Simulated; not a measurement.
# Pt3Er3In3, PBE: a self-consistent calculation at fixed positions

Program: an electronic-structure code (development build), plane waves with its own PAW datasets. The cell is disordered. It was generated, and needn't be a real material.

## Input

Lengths are in Å, energies in eV and positions fractional. Keys for the starting density, mixing and convergence are left out.

```yaml
crystal:
  lattice:
    - [6.315071, 0.248099, -0.892731]
    - [0.75803, 4.690819, 0.033933]
    - [-0.836999, -0.527977, 7.191425]
  atoms:
    - { symbol: Pt, position: [0.077332, 0.788746, 0.461402] }
    - { symbol: Pt, position: [0.716162, 0.167879, 0.515992] }
    - { symbol: Er, position: [0.822543, 0.79007, 0.83156] }
    - { symbol: Er, position: [0.072201, 0.26634, 0.10398] }
    - { symbol: Er, position: [0.432719, 0.694887, 0.260324] }
    - { symbol: Pt, position: [0.265708, 0.974766, 0.803057] }
    - { symbol: In, position: [0.485882, 0.446391, 0.845982] }
    - { symbol: In, position: [0.656174, 0.119397, 0.145912] }
    - { symbol: In, position: [0.290575, 0.239165, 0.507825] }
kpoints:
  mp_grid: { grid: [3, 4, 3], shift: [0.0, 0.0, 0.5] }
magnetization:
  spin_polarized: false
scf:
  occupations: { method: fermi_dirac }
  lower_state_search: "off"
hamiltonian:
  pseudopotentials: { kind: paw }
  xc: pbe
basis:
  ecutwfc: 420
```

## Result

- Free energy: -90623.1259 eV per cell, -10069.2362 eV per atom (its zero depends on the PAW datasets)
- Energy extrapolated to zero smearing: -90622.2835 eV per cell
- Valence electrons: 159
- k-points at the start of the run: 19
- Spin: not polarised

Electrons near each atom are the smooth valence density's integral over a sphere (radii in Å: Pt 1.40, Er 1.40, In 1.40). The spheres may overlap, only waves up to 11 Å⁻¹ are summed, and the values aren't ionic charges.

| Atom | Electrons |
|---|---|
| Pt 1 | 16.95 |
| Pt 2 | 16.96 |
| Er 3 | 20.03 |
| Er 4 | 20.10 |
| Er 5 | 20.06 |
| Pt 6 | 17.03 |
| In 7 | 11.70 |
| In 8 | 11.74 |
| In 9 | 11.80 |

Long-wave Fourier components of the smooth valence density, as its integral over the cell times exp(-iG·r), in electrons:

| h k l | d, Å | Re | Im |
|---|---|---|---|
| 0 0 1 | 7.014 | -0.35 | -0.66 |
| 1 0 0 | 6.069 | -2.70 | -9.23 |
| 1 0 -1 | 5.272 | 9.18 | -0.33 |
| 0 1 0 | 4.657 | 20.1 | -0.11 |
| 1 0 1 | 4.118 | -6.21 | 8.64 |
| 1 1 0 | 4.067 | 10.8 | 4.88 |
| 0 1 -1 | 3.944 | 2.65 | -13.2 |
| 1 1 -1 | 3.859 | -5.29 | -9.49 |
| 0 1 1 | 3.819 | -13.7 | 7.14 |
| 0 0 2 | 3.507 | -3.26 | 10.2 |
| 1 0 -2 | 3.421 | 22.9 | 11.7 |
| 1 -1 0 | 3.410 | 9.85 | 4.57 |
| 1 1 1 | 3.254 | -27.4 | -31.0 |
| 1 -1 -1 | 3.211 | -20.7 | -5.53 |

This state isn't known to be the ground state.
